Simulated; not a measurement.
# TiHO, r2SCAN: a self-consistent calculation at fixed positions

Program: an electronic-structure code (development build), plane waves with its own PAW datasets. The system is an isolated atom, molecule or cluster in a periodic box.

## Input

Lengths are in Å, energies in eV and positions fractional. Keys for the starting density, mixing and convergence are left out.

```yaml
crystal:
  lattice:
    - [10.721983, 0.0, 0.0]
    - [0.0, 9.09838, 0.0]
    - [0.0, 0.0, 11.484135]
  atoms:
    - { symbol: Ti, position: [0.502347896, 0.502403772, 0.490621522] }
    - { symbol: H, position: [0.605966423, 0.535651254, 0.367883299] }
    - { symbol: O, position: [0.394033577, 0.464348746, 0.632116701] }
kpoints:
  mp_grid: { grid: [1, 1, 1], shift: [0.0, 0.0, 0.0] }
magnetization:
  spin_polarized: false
scf:
  occupations: { method: fermi_dirac }
  lower_state_search: "off"
hamiltonian:
  pseudopotentials: { kind: paw }
  xc: r2scan
total_charge: 1
basis:
  ecutwfc: 500
```

## Result

- Free energy: -3076.6088 eV per cell, -1025.5363 eV per atom (its zero depends on the PAW datasets)
- Energy extrapolated to zero smearing: -3076.5252 eV per cell
- Valence electrons: 18
- k-points at the start of the run: 1
- Spin: not polarised

Electrons near each atom are the smooth valence density's integral over a sphere (radii in Å: Ti 1.40, H 0.66, O 0.95). The spheres may overlap, only waves up to 11 Å⁻¹ are summed, and the values aren't ionic charges.

| Atom | Electrons |
|---|---|
| Ti 1 | 10.29 |
| H 2 | 0.62 |
| O 3 | 5.29 |

Long-wave Fourier components of the smooth valence density, as its integral over the cell times exp(-iG·r), in electrons:

| h k l | d, Å | Re | Im |
|---|---|---|---|
| 0 0 1 | 11.484 | -15.1 | 3.11 |
| 1 0 0 | 10.722 | -15.9 | -2.92 |
| 0 1 0 | 9.098 | -17.1 | -0.95 |
| 1 0 1 | 7.837 | 16.9 | -0.37 |
| 1 0 -1 | 7.837 | 10.3 | 4.16 |
| 0 1 1 | 7.131 | 15.5 | -2.32 |
| 0 1 -1 | 7.131 | 13.2 | 3.48 |
| 1 1 0 | 6.937 | 14.1 | 3.43 |
| 1 -1 0 | 6.937 | 16.1 | 2.04 |
| 1 1 1 | 5.938 | -16.3 | -0.55 |
| 1 1 -1 | 5.938 | -8.34 | -3.83 |
| 1 -1 1 | 5.938 | -15.8 | 1.22 |
| 1 -1 -1 | 5.938 | -11.5 | -3.92 |
| 0 0 2 | 5.742 | 8.69 | -3.58 |

This state isn't known to be the ground state.
